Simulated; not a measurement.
# BLiMgPd, r2SCAN: a self-consistent calculation at fixed positions

Program: an electronic-structure code (development build), plane waves with its own PAW datasets. The cell is a known structure type with other elements put in, then strained and with its atoms displaced. It was generated, and needn't be a real material.

## Input

Lengths are in Å, energies in eV and positions fractional. Keys for the starting density, mixing and convergence are left out.

```yaml
crystal:
  lattice:
    - [-0.01682, 2.911732, 2.875225]
    - [2.855489, 0.005592, 2.852812]
    - [2.843642, 2.877472, 0.017439]
  atoms:
    - { symbol: B, position: [0.938458, 0.940736, 0.065669] }
    - { symbol: Li, position: [0.789787, 0.85635, 0.728606] }
    - { symbol: Mg, position: [0.532224, 0.490805, 0.499816] }
    - { symbol: Pd, position: [0.24258, 0.242647, 0.333276] }
kpoints:
  mp_grid: { grid: [5, 5, 6], shift: [0.0, 0.0, 0.0] }
magnetization:
  spin_polarized: false
scf:
  occupations: { method: gaussian, width: 0.0289 }
  lower_state_search: "off"
hamiltonian:
  pseudopotentials: { kind: paw }
  xc: r2scan
basis:
  ecutwfc: 500
```

## Result

- Free energy: -9272.4517 eV per cell, -2318.1129 eV per atom (its zero depends on the PAW datasets)
- Energy extrapolated to zero smearing: -9272.4510 eV per cell
- Valence electrons: 34
- k-points at the start of the run: 76
- Spin: not polarised

Electrons near each atom are the smooth valence density's integral over a sphere (radii in Å: B 1.15, Li 1.40, Mg 1.40, Pd 1.40). The spheres may overlap, only waves up to 11 Å⁻¹ are summed, and the values aren't ionic charges.

| Atom | Electrons |
|---|---|
| B 1 | 2.52 |
| Li 2 | 3.54 |
| Mg 3 | 9.56 |
| Pd 4 | 17.65 |

Long-wave Fourier components of the smooth valence density, as its integral over the cell times exp(-iG·r), in electrons:

| h k l | d, Å | Re | Im |
|---|---|---|---|
| 1 0 0 | 3.340 | -4.72 | -8.55 |
| 1 1 1 | 3.314 | -2.05 | 11.6 |
| 0 1 0 | 3.306 | -4.11 | -10.8 |
| 0 0 1 | 3.288 | -12.5 | -9.48 |
| 1 0 1 | 2.892 | -3.78 | 4.01 |
| 0 1 1 | 2.858 | -3.35 | 6.48 |
| 1 1 0 | 2.855 | -4.49 | 0.29 |
| 2 1 1 | 2.046 | 13.5 | -5.75 |
| 1 -1 0 | 2.043 | 15.0 | -0.87 |
| 1 1 2 | 2.023 | 11.6 | -7.76 |
| 1 0 -1 | 2.022 | 13.6 | 2.58 |
| 1 2 1 | 2.018 | 13.1 | -4.44 |
| 0 1 -1 | 2.018 | 13.3 | 3.55 |
| 2 0 1 | 1.752 | -2.73 | 6.19 |

This state isn't known to be the ground state.
